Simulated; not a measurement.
# SeCs2Cl6, PBEsol with spin-orbit coupling: a self-consistent calculation at fixed positions

Program: an electronic-structure code (development build), plane waves with its own PAW datasets. The cell is strained, with displaced atoms. It was generated, and needn't be a real material.

## Input

Lengths are in Å, energies in eV and positions fractional. Keys for the starting density, mixing and convergence are left out.

```yaml
crystal:
  lattice:
    - [-0.116412, 4.69407, 5.357233]
    - [5.015941, -0.004602, 5.245423]
    - [5.140311, 4.70663, -0.128972]
  atoms:
    - { symbol: Se, position: [0.012113, 0.992622, 0.982614] }
    - { symbol: Cs, position: [0.237501, 0.262276, 0.23489] }
    - { symbol: Cs, position: [0.735087, 0.764669, 0.757743] }
    - { symbol: Cl, position: [0.775714, 0.239071, 0.210715] }
    - { symbol: Cl, position: [0.213468, 0.770962, 0.223773] }
    - { symbol: Cl, position: [0.245982, 0.764781, 0.772819] }
    - { symbol: Cl, position: [0.75074, 0.262122, 0.749495] }
    - { symbol: Cl, position: [0.270729, 0.237884, 0.729131] }
    - { symbol: Cl, position: [0.761247, 0.747668, 0.239745] }
kpoints:
  mp_grid: { grid: [3, 3, 3], shift: [0.0, 0.0, 0.0] }
magnetization:
  noncollinear: true
  spin_orbit: true
scf:
  occupations: { method: fermi_dirac }
hamiltonian:
  pseudopotentials: { kind: paw_fr }
  xc: pbesol
basis:
  ecutwfc: 420
```

## Result

- Free energy: -22978.8215 eV per cell, -2553.2024 eV per atom (its zero depends on the PAW datasets)
- Energy extrapolated to zero smearing: -22978.8209 eV per cell
- Valence electrons: 76
- k-points at the start of the run: 14
- Spin: spinor wavefunctions, with every site's spin moment under 0.01 μB

Electrons near each atom are the smooth valence density's integral over a sphere (radii in Å: Se 1.40, Cs 1.40, Cl 1.28). The spheres may overlap, only waves up to 11 Å⁻¹ are summed, and the values aren't ionic charges.

| Atom | Electrons |
|---|---|
| Se 1 | 15.12 |
| Cs 2 | 6.69 |
| Cs 3 | 6.69 |
| Cl 4 | 6.18 |
| Cl 5 | 6.33 |
| Cl 6 | 6.22 |
| Cl 7 | 6.21 |
| Cl 8 | 6.11 |
| Cl 9 | 6.11 |

Long-wave Fourier components of the smooth valence density, as the integral over the cell of the density times exp(-iG·r), in electrons:

| h k l | d, Å | Re | Im |
|---|---|---|---|
| 0 0 1 | 5.917 | 17.7 | 1.74 |
| 1 0 0 | 5.897 | 16.0 | -0.79 |
| 0 1 0 | 5.746 | 15.6 | 0.42 |
| 1 1 1 | 5.739 | 17.4 | 1.22 |
| 1 1 0 | 5.362 | 12.6 | -0.62 |
| 0 1 1 | 5.132 | 12.9 | 3.76 |
| 1 0 1 | 4.703 | 13.1 | -3.00 |
| 1 0 -1 | 3.795 | 11.9 | 1.44 |
| 1 2 1 | 3.625 | 11.3 | 0.45 |
| 0 1 -1 | 3.541 | 11.0 | -0.08 |
| 2 1 1 | 3.530 | 11.4 | -1.07 |
| 1 1 2 | 3.470 | 11.5 | 2.09 |
| 1 -1 0 | 3.465 | 11.0 | -2.62 |
| 1 1 -1 | 3.222 | 12.3 | -1.77 |

This state isn't known to be the ground state.
